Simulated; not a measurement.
# Sc4Si4Sm4, PBE: a self-consistent calculation at fixed positions

Program: an electronic-structure code (development build), plane waves with its own PAW datasets. The cell matches entry 1536911 of the Crystallography Open Database, at 1.044 times its volume per atom.

## Input

Lengths are in Å, energies in eV and positions fractional. Keys for the starting density, mixing and convergence are left out.

```yaml
crystal:
  lattice:
    - [0.0, 0.0, 15.7852506]
    - [-4.31659648, 4.31659648, 0.0]
    - [2.15829824, 2.15829824, -7.8926253]
  atoms:
    - { symbol: Sc, position: [0.25, 0.25, 0.5], spin: 0.0 }
    - { symbol: Sc, position: [0.75, 0.75, 0.5], spin: 0.0 }
    - { symbol: Sc, position: [0.25, 0.75, 0.5], spin: 0.0 }
    - { symbol: Sc, position: [0.75, 0.25, 0.5], spin: 0.0 }
    - { symbol: Si, position: [0.12, 0.0, 0.0], spin: 0.0 }
    - { symbol: Si, position: [0.62, 0.5, 0.0], spin: 0.0 }
    - { symbol: Si, position: [0.38, 0.5, 0.0], spin: 0.0 }
    - { symbol: Si, position: [0.88, 0.0, 0.0], spin: 0.0 }
    - { symbol: Sm, position: [0.3249, 0.0, 0.0], spin: 5.0 }
    - { symbol: Sm, position: [0.8249, 0.5, 0.0], spin: 5.0 }
    - { symbol: Sm, position: [0.1751, 0.5, 0.0], spin: 5.0 }
    - { symbol: Sm, position: [0.6751, 0.0, 0.0], spin: 5.0 }
kpoints:
  mp_grid: { grid: [3, 3, 6], shift: [0.0, 0.5, 0.0] }
magnetization:
  spin_polarized: true
scf:
  occupations: { method: fermi_dirac }
hamiltonian:
  pseudopotentials: { kind: paw }
  xc: pbe
basis:
  ecutwfc: 420
```

## Result

- Free energy: -44071.7983 eV per cell, -3672.6499 eV per atom (its zero depends on the PAW datasets)
- Energy extrapolated to zero smearing: -44071.2363 eV per cell
- Valence electrons: 124
- k-points at the start of the run: 28 (the crystal's symmetry wasn't imposed)
- Spin: collinear
- Total spin moment of the cell: about 24.1 μB

Electrons near each atom are the smooth valence density's integral over a sphere (radii in Å: Sc 1.40, Si 1.40, Sm 1.40). The spheres may overlap, only waves up to 11 Å⁻¹ are summed, and the values aren't ionic charges. The spin moments are the program's own, from other spheres that don't overlap.

| Atom | Electrons | Spin moment, μB |
|---|---|---|
| Sc 1 | 9.57 | 0.07 |
| Sc 2 | 9.57 | 0.07 |
| Sc 3 | 9.57 | 0.07 |
| Sc 4 | 9.57 | 0.07 |
| Si 5 | 3.30 | -0.07 |
| Si 6 | 3.30 | -0.07 |
| Si 7 | 3.30 | -0.07 |
| Si 8 | 3.30 | -0.07 |
| Sm 9 | 13.72 | 5.65 |
| Sm 10 | 13.72 | 5.65 |
| Sm 11 | 13.72 | 5.65 |
| Sm 12 | 13.72 | 5.65 |

Long-wave Fourier components of the smooth valence density, as its integral over the cell times exp(-iG·r), in electrons:

| h k l | d, Å | Re | Im |
|---|---|---|---|
| 2 0 -1 | 7.893 | 7.00 | 0.00 |
| 1 1 0 | 4.164 | -14.1 | 0.00 |
| 1 1 -1 | 4.164 | -14.1 | 0.00 |
| 1 -1 0 | 4.164 | -14.1 | 0.00 |
| 1 -1 -1 | 4.164 | -14.1 | 0.00 |
| 4 0 -2 | 3.946 | 9.21 | 0.00 |
| 3 1 -2 | 3.337 | 34.0 | 0.00 |
| 3 -1 -2 | 3.337 | 34.0 | 0.00 |
| 3 1 -1 | 3.337 | 34.0 | 0.00 |
| 3 -1 -1 | 3.337 | 34.0 | 0.00 |
| 0 0 1 | 3.052 | 14.8 | 0.00 |
| 0 2 0 | 3.052 | 14.8 | 0.00 |
| 2 0 0 | 2.847 | -43.3 | 0.00 |
| 2 0 -2 | 2.847 | -43.3 | 0.00 |

This state isn't known to be the ground state. An open f shell has many self-consistent states, and a run often ends in a higher one.
